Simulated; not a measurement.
# ScH2, r2SCAN0: a self-consistent calculation at fixed positions

Program: an electronic-structure code (development build), plane waves with its own PAW datasets. The cell is a known structure type with other elements put in, at an estimated volume. It was generated, and needn't be a real material.

## Input

Lengths are in Å, energies in eV and positions fractional. Keys for the starting density, mixing and convergence are left out.

```yaml
crystal:
  lattice:
    - [0.0, 2.447672, 2.447672]
    - [2.447672, 0.0, 2.447672]
    - [2.447672, 2.447672, 0.0]
  atoms:
    - { symbol: Sc, position: [0.0, 0.0, 0.0] }
    - { symbol: H, position: [0.25, 0.25, 0.25] }
    - { symbol: H, position: [0.75, 0.75, 0.75] }
kpoints:
  mp_grid: { grid: [4, 4, 4], shift: [0, 0, 0] }
magnetization:
  spin_polarized: false
scf:
  occupations: { method: methfessel_paxton, width: 0.1468 }
hamiltonian:
  pseudopotentials: { kind: paw }
  xc: r2scan0
basis:
  ecutwfc: 500
```

## Result

The hybrid ran on the mesh above. Its free energy and density were then corrected to a 6×6×6 mesh, by adding the change that an r2SCAN run showed between the two meshes.

- Free energy: -2173.9826 eV per cell, -724.6609 eV per atom (its zero depends on the PAW datasets)
- Valence electrons: 13
- k-points at the start of the run: 8
- Spin: not polarised

Electrons near each atom are the smooth valence density's integral over a sphere (radii in Å: Sc 1.40, H 0.66). The spheres may overlap, only waves up to 11 Å⁻¹ are summed, and the values aren't ionic charges.

| Atom | Electrons |
|---|---|
| Sc 1 | 9.46 |
| H 2 | 0.71 |
| H 3 | 0.71 |

Long-wave Fourier components of the smooth valence density, as its integral over the cell times exp(-iG·r), in electrons:

| h k l | d, Å | Re | Im |
|---|---|---|---|
| 0 0 1 | 2.826 | 5.88 | 0.00 |
| 0 1 0 | 2.826 | 5.88 | 0.00 |
| 1 0 0 | 2.826 | 5.88 | 0.00 |
| 1 1 1 | 2.826 | 5.88 | 0.00 |
| 0 1 1 | 2.448 | 3.92 | 0.00 |
| 1 0 1 | 2.448 | 3.92 | 0.00 |
| 1 1 0 | 2.448 | 3.92 | 0.00 |
| 0 1 -1 | 1.731 | 4.01 | 0.00 |
| 1 0 -1 | 1.731 | 4.01 | 0.00 |
| 1 1 2 | 1.731 | 4.01 | 0.00 |
| 1 2 1 | 1.731 | 4.01 | 0.00 |
| 1 -1 0 | 1.731 | 4.01 | 0.00 |
| 2 1 1 | 1.731 | 4.01 | 0.00 |
| 0 1 2 | 1.476 | 2.30 | 0.00 |

This state isn't known to be the ground state.
